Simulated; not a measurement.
# OsSe, a composed functional: a self-consistent calculation at fixed positions

Program: an electronic-structure code (development build), plane waves with its own PAW datasets. The cell is a known structure type with other elements put in, then strained and with its atoms displaced. It was generated, and needn't be a real material.

## Input

Lengths are in Å, energies in eV and positions fractional. Keys for the starting density, mixing and convergence are left out.

```yaml
crystal:
  lattice:
    - [-0.0246, 2.591161, 2.593701]
    - [2.594772, -0.007472, 2.576573]
    - [2.569652, 2.548913, 0.017648]
  atoms:
    - { symbol: Os, position: [0.995863, 0.983935, 0.018998], spin: 2.0 }
    - { symbol: Se, position: [0.468912, 0.48086, 0.539133] }
kpoints:
  mp_grid: { grid: [6, 6, 6], shift: [0, 0, 0] }
magnetization:
  spin_polarized: true
scf:
  occupations: { method: fermi_dirac }
hamiltonian:
  pseudopotentials: { kind: paw }
  xc:
    exchange: pbe
    correlation: pbe
    exx: { coeff: 0.35, omega: 0.127 }
basis:
  ecutwfc: 420
```

## Result

- Free energy: -16855.3807 eV per cell, -8427.6904 eV per atom (its zero depends on the PAW datasets)
- Energy extrapolated to zero smearing: -16855.3684 eV per cell
- Valence electrons: 32
- k-points at the start of the run: 112
- Spin: collinear, with every site's spin moment under 0.01 μB

Electrons near each atom are the smooth valence density's integral over a sphere (radii in Å: Os 1.40, Se 1.40). The spheres may overlap, only waves up to 11 Å⁻¹ are summed, and the values aren't ionic charges.

| Atom | Electrons |
|---|---|
| Os 1 | 14.87 |
| Se 2 | 15.35 |

Long-wave Fourier components of the smooth valence density, as its integral over the cell times exp(-iG·r), in electrons:

| h k l | d, Å | Re | Im |
|---|---|---|---|
| 1 0 0 | 3.013 | -1.48 | -1.95 |
| 0 1 0 | 2.986 | -1.67 | -0.38 |
| 1 1 1 | 2.975 | -1.68 | -0.71 |
| 0 0 1 | 2.948 | -1.46 | 1.59 |
| 0 1 1 | 2.594 | 17.4 | -1.35 |
| 1 1 0 | 2.576 | 16.8 | 3.95 |
| 1 0 1 | 2.573 | 17.2 | -1.20 |
| 1 -1 0 | 1.845 | 11.5 | 0.20 |
| 2 1 1 | 1.833 | 11.2 | 2.00 |
| 1 2 1 | 1.828 | 11.3 | 1.81 |
| 1 0 -1 | 1.828 | 10.7 | 3.64 |
| 1 1 2 | 1.810 | 11.1 | -1.70 |
| 0 1 -1 | 1.808 | 10.7 | 3.43 |
| 1 -1 -1 | 1.572 | -2.73 | -1.74 |

This state isn't known to be the ground state.
